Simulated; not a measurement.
# Cd6Mo2N8, a composed functional: a self-consistent calculation at fixed positions

Program: an electronic-structure code (development build), plane waves with its own PAW datasets. The cell is a known structure type with other elements put in, at an estimated volume. It was generated, and needn't be a real material.

## Input

Lengths are in Å, energies in eV and positions fractional. Keys for the starting density, mixing and convergence are left out.

```yaml
crystal:
  lattice:
    - [7.16774958, 0.0, 0.0]
    - [0.0, 6.2089845, 0.0]
    - [0.0, 0.0, 5.81333047]
  atoms:
    - { symbol: Cd, position: [0.2512, 0.8455, 0.6592] }
    - { symbol: Cd, position: [0.2488, 0.1545, 0.1592] }
    - { symbol: Cd, position: [0.7488, 0.8455, 0.6592] }
    - { symbol: Cd, position: [0.7512, 0.1545, 0.1592] }
    - { symbol: Cd, position: [0.0, 0.3205, 0.6775] }
    - { symbol: Cd, position: [0.5, 0.6795, 0.1775] }
    - { symbol: Mo, position: [0.0, 0.674, 0.16] }
    - { symbol: Mo, position: [0.5, 0.326, 0.66] }
    - { symbol: "N", position: [0.752, 0.842, 0.025] }
    - { symbol: "N", position: [0.748, 0.158, 0.525] }
    - { symbol: "N", position: [0.248, 0.842, 0.025] }
    - { symbol: "N", position: [0.252, 0.158, 0.525] }
    - { symbol: "N", position: [0.0, 0.295, 0.104] }
    - { symbol: "N", position: [0.5, 0.705, 0.604] }
    - { symbol: "N", position: [0.0, 0.68, 0.59] }
    - { symbol: "N", position: [0.5, 0.32, 0.09] }
kpoints:
  mp_grid: { grid: [3, 3, 3], shift: [0.0, 0.0, 0.5] }
magnetization:
  spin_polarized: false
scf:
  occupations: { method: fermi_dirac, width: 0.0196 }
  lower_state_search: "off"
hamiltonian:
  pseudopotentials: { kind: paw }
  xc: { exchange: r2scan, correlation: pbe }
basis:
  ecutwfc: 500
```

## Result

- Free energy: -62605.1328 eV per cell, -3912.8208 eV per atom (its zero depends on the PAW datasets)
- Energy extrapolated to zero smearing: -62605.1328 eV per cell
- Valence electrons: 188
- k-points at the start of the run: 8
- Spin: not polarised

Electrons near each atom are the smooth valence density's integral over a sphere (radii in Å: Cd 1.40, Mo 1.40, N 1.02). The spheres may overlap, only waves up to 11 Å⁻¹ are summed, and the values aren't ionic charges.

| Atom | Electrons |
|---|---|
| Cd 1 | 19.22 |
| Cd 2 | 19.22 |
| Cd 3 | 19.22 |
| Cd 4 | 19.22 |
| Cd 5 | 18.71 |
| Cd 6 | 18.71 |
| Mo 7 | 12.05 |
| Mo 8 | 12.05 |
| N 9 | 4.78 |
| N 10 | 4.78 |
| N 11 | 4.78 |
| N 12 | 4.78 |
| N 13 | 4.77 |
| N 14 | 4.77 |
| N 15 | 4.70 |
| N 16 | 4.70 |

Long-wave Fourier components of the smooth valence density, as its integral over the cell times exp(-iG·r), in electrons:

| h k l | d, Å | Re | Im |
|---|---|---|---|
| 0 1 0 | 6.209 | 17.9 | 0.00 |
| 1 1 0 | 4.693 | 0.00 | -12.2 |
| 1 -1 0 | 4.693 | 0.00 | 12.2 |
| 1 0 1 | 4.515 | -3.45 | 11.1 |
| 1 0 -1 | 4.515 | -3.45 | -11.1 |
| 0 1 1 | 4.244 | -10.6 | -5.44 |
| 0 1 -1 | 4.244 | 10.6 | -5.44 |
| 1 1 1 | 3.652 | 2.66 | -5.33 |
| 1 1 -1 | 3.652 | 2.66 | 5.33 |
| 1 -1 1 | 3.652 | 2.66 | -5.33 |
| 1 -1 -1 | 3.652 | 2.66 | 5.33 |
| 2 0 0 | 3.584 | -12.2 | 0.00 |
| 0 2 0 | 3.104 | -62.7 | 0.00 |
| 2 1 0 | 3.104 | -62.8 | 0.00 |

This state isn't known to be the ground state.
